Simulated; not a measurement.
# Pr3Au3In3, a composed functional: a self-consistent calculation at fixed positions

Program: an electronic-structure code (development build), plane waves with its own PAW datasets. The cell is a known structure type with other elements put in, at an estimated volume. It was generated, and needn't be a real material.

## Input

Lengths are in Å, energies in eV and positions fractional. Keys for the starting density, mixing and convergence are left out.

```yaml
crystal:
  lattice:
    - [3.831061, 6.635589, 0.0]
    - [-3.831061, 6.635589, 0.0]
    - [0.0, 0.0, 4.236164]
  atoms:
    - { symbol: Pr, position: [0.585, 0.415, 0.5] }
    - { symbol: Pr, position: [0.415, 0.0, 0.5] }
    - { symbol: Pr, position: [0.0, 0.585, 0.5] }
    - { symbol: Au, position: [0.0, 0.0, 0.5] }
    - { symbol: Au, position: [0.3333, 0.3334, 0.0] }
    - { symbol: Au, position: [0.6667, 0.6666, 0.0] }
    - { symbol: In, position: [0.245, 0.755, 0.0] }
    - { symbol: In, position: [0.755, 0.0, 0.0] }
    - { symbol: In, position: [0.0, 0.245, 0.0] }
kpoints:
  mp_grid: { grid: [3, 3, 4], shift: [0.0, 0.0, 0.0] }
magnetization:
  spin_polarized: false
scf:
  occupations: { method: gaussian, width: 0.0512 }
  lower_state_search: "off"
hamiltonian:
  pseudopotentials: { kind: paw }
  xc:
    exchange: { pbe: { weight: 1.0, kappa: 1.084, mu: 0.2732 } }
    correlation: { pbe: { weight: 1.0, beta: 0.0616 } }
basis:
  ecutwfc: 420
```

## Result

- Free energy: -77695.2346 eV per cell, -8632.8038 eV per atom (its zero depends on the PAW datasets)
- Energy extrapolated to zero smearing: -77695.1898 eV per cell
- Valence electrons: 135
- k-points at the start of the run: 12
- Spin: not polarised

Electrons near each atom are the smooth valence density's integral over a sphere (radii in Å: Pr 1.40, Au 1.40, In 1.40). The spheres may overlap, only waves up to 11 Å⁻¹ are summed, and the values aren't ionic charges.

| Atom | Electrons |
|---|---|
| Pr 1 | 10.43 |
| Pr 2 | 10.43 |
| Pr 3 | 10.43 |
| Au 4 | 17.99 |
| Au 5 | 17.94 |
| Au 6 | 17.94 |
| In 7 | 11.56 |
| In 8 | 11.56 |
| In 9 | 11.56 |

Long-wave Fourier components of the smooth valence density, as its integral over the cell times exp(-iG·r), in electrons:

| h k l | d, Å | Re | Im |
|---|---|---|---|
| 0 1 0 | 6.636 | 4.43 | 0.00 |
| 1 0 0 | 6.636 | 4.45 | 0.00 |
| 1 1 0 | 6.636 | 4.45 | 0.00 |
| 0 0 1 | 4.236 | 19.1 | 0.00 |
| 1 2 0 | 3.831 | 24.2 | 3.47 |
| 1 -1 0 | 3.831 | 24.2 | 3.47 |
| 2 1 0 | 3.831 | 24.2 | -3.47 |
| 0 1 1 | 3.571 | -12.6 | 0.00 |
| 0 1 -1 | 3.571 | -12.6 | 0.00 |
| 1 0 1 | 3.571 | -12.6 | 0.00 |
| 1 0 -1 | 3.571 | -12.6 | 0.00 |
| 1 1 1 | 3.571 | -12.6 | 0.00 |
| 1 1 -1 | 3.571 | -12.6 | 0.00 |
| 0 2 0 | 3.318 | 4.25 | 0.00 |

This state isn't known to be the ground state.
